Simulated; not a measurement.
# CrF6Mg, r2SCAN: a self-consistent calculation at fixed positions

Program: an electronic-structure code (development build), plane waves with its own PAW datasets. The cell is strained, with displaced atoms. It was generated, and needn't be a real material.

## Input

Lengths are in Å, energies in eV and positions fractional. Keys for the starting density, mixing and convergence are left out.

```yaml
crystal:
  lattice:
    - [5.133222, -0.023707, 0.018238]
    - [-2.587142, 4.333635, 0.038293]
    - [0.029382, -2.834073, 4.412829]
  atoms:
    - { symbol: Cr, position: [0.03585, 0.069926, 0.034941] }
    - { symbol: F, position: [0.249798, 0.91026, 0.781157] }
    - { symbol: F, position: [0.842182, 0.103233, 0.774747] }
    - { symbol: F, position: [0.685605, 0.478869, 0.788561] }
    - { symbol: F, position: [0.75933, 0.121597, 0.203581] }
    - { symbol: F, position: [0.097161, 0.833819, 0.198337] }
    - { symbol: F, position: [0.333583, 0.489858, 0.273706] }
    - { symbol: Mg, position: [0.478244, 0.991105, 0.465599] }
kpoints:
  mp_grid: { grid: [4, 5, 4], shift: [0.0, 0.0, 0.5] }
magnetization:
  spin_polarized: false
scf:
  occupations: { method: fermi_dirac }
  lower_state_search: "off"
hamiltonian:
  pseudopotentials: { kind: paw }
  xc: r2scan
basis:
  ecutwfc: 500
```

## Result

- Free energy: -10172.0095 eV per cell, -1271.5012 eV per atom (its zero depends on the PAW datasets)
- Energy extrapolated to zero smearing: -10171.8390 eV per cell
- Valence electrons: 66
- k-points at the start of the run: 40
- Spin: not polarised

Electrons near each atom are the smooth valence density's integral over a sphere (radii in Å: Cr 1.40, F 0.96, Mg 1.40). The spheres may overlap, only waves up to 11 Å⁻¹ are summed, and the values aren't ionic charges.

| Atom | Electrons |
|---|---|
| Cr 1 | 15.56 |
| F 2 | 6.73 |
| F 3 | 6.74 |
| F 4 | 6.75 |
| F 5 | 6.79 |
| F 6 | 6.76 |
| F 7 | 6.87 |
| Mg 8 | 9.78 |

Long-wave Fourier components of the smooth valence density, as its integral over the cell times exp(-iG·r), in electrons:

| h k l | d, Å | Re | Im |
|---|---|---|---|
| 0 0 1 | 4.444 | 9.51 | -3.60 |
| 1 -1 0 | 4.212 | -0.59 | 0.07 |
| 1 0 0 | 4.195 | 5.97 | -1.42 |
| 0 1 -1 | 4.085 | 4.23 | -3.44 |
| 1 -1 1 | 3.682 | 23.6 | -1.63 |
| 0 1 0 | 3.662 | 21.9 | -4.46 |
| 1 0 -1 | 3.640 | 26.6 | 2.82 |
| 1 0 1 | 2.678 | 9.58 | -0.35 |
| 1 -1 -1 | 2.670 | 5.38 | 1.21 |
| 0 1 -2 | 2.612 | 9.85 | 2.75 |
| 2 -1 0 | 2.567 | 4.99 | -1.69 |
| 1 -2 1 | 2.522 | -1.97 | 10.1 |
| 1 1 -1 | 2.502 | 1.76 | -4.01 |
| 0 1 1 | 2.291 | 3.89 | -3.96 |

This state isn't known to be the ground state.
